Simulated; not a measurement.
# Gd2Fe4, r2SCAN: a self-consistent calculation at fixed positions

Program: an electronic-structure code (development build), plane waves with its own PAW datasets. The cell is a known structure type with other elements put in, then strained and with its atoms displaced. It was generated, and needn't be a real material.

## Input

Lengths are in Å, energies in eV and positions fractional. Keys for the starting density, mixing and convergence are left out.

```yaml
crystal:
  lattice:
    - [-0.015618, 3.838753, 3.852836]
    - [3.841691, -0.006001, 3.843219]
    - [3.840755, 3.828201, -0.005065]
  atoms:
    - { symbol: Gd, position: [0.014061, 0.009953, 0.960759] }
    - { symbol: Gd, position: [0.260692, 0.256321, 0.248184] }
    - { symbol: Fe, position: [0.630801, 0.660534, 0.591519] }
    - { symbol: Fe, position: [0.139532, 0.592162, 0.608134] }
    - { symbol: Fe, position: [0.615827, 0.64998, 0.107767] }
    - { symbol: Fe, position: [0.648242, 0.113162, 0.6282] }
kpoints:
  mp_grid: { grid: [4, 4, 4], shift: [0.5, 0.0, 0.0] }
magnetization:
  spin_polarized: false
scf:
  occupations: { method: fermi_dirac }
  lower_state_search: standard
hamiltonian:
  pseudopotentials: { kind: paw }
  xc: r2scan
basis:
  ecutwfc: 500
```

## Result

- Free energy: -36614.0949 eV per cell, -6102.3492 eV per atom (its zero depends on the PAW datasets)
- Energy extrapolated to zero smearing: -36613.7511 eV per cell
- Valence electrons: 100
- k-points at the start of the run: 32
- Spin: not polarised

Electrons near each atom are the smooth valence density's integral over a sphere (radii in Å: Gd 1.40, Fe 1.40). The spheres may overlap, only waves up to 11 Å⁻¹ are summed, and the values aren't ionic charges.

| Atom | Electrons |
|---|---|
| Gd 1 | 15.86 |
| Gd 2 | 15.86 |
| Fe 3 | 15.46 |
| Fe 4 | 15.46 |
| Fe 5 | 15.45 |
| Fe 6 | 15.47 |

Long-wave Fourier components of the smooth valence density, as the integral over the cell of the density times exp(-iG·r), in electrons:

| h k l | d, Å | Re | Im |
|---|---|---|---|
| 1 0 0 | 4.454 | -6.17 | 4.66 |
| 0 1 0 | 4.439 | -3.26 | 6.61 |
| 0 0 1 | 4.438 | -7.46 | 6.94 |
| 1 1 1 | 4.430 | -2.31 | -5.90 |
| 1 1 0 | 3.850 | -5.27 | -0.17 |
| 0 1 1 | 3.849 | 3.56 | 3.26 |
| 1 0 1 | 3.836 | -2.37 | 2.89 |
| 1 0 -1 | 2.727 | 18.5 | -5.23 |
| 1 -1 0 | 2.723 | 19.5 | 9.32 |
| 2 1 1 | 2.719 | 18.8 | -3.76 |
| 1 2 1 | 2.717 | 18.4 | 4.98 |
| 0 1 -1 | 2.716 | 18.0 | -5.06 |
| 1 1 2 | 2.711 | 18.1 | 1.68 |
| 1 -1 -1 | 2.326 | 24.1 | 15.6 |

This state isn't known to be the ground state. Spin polarisation was switched off, and a magnetic state may lie much lower.
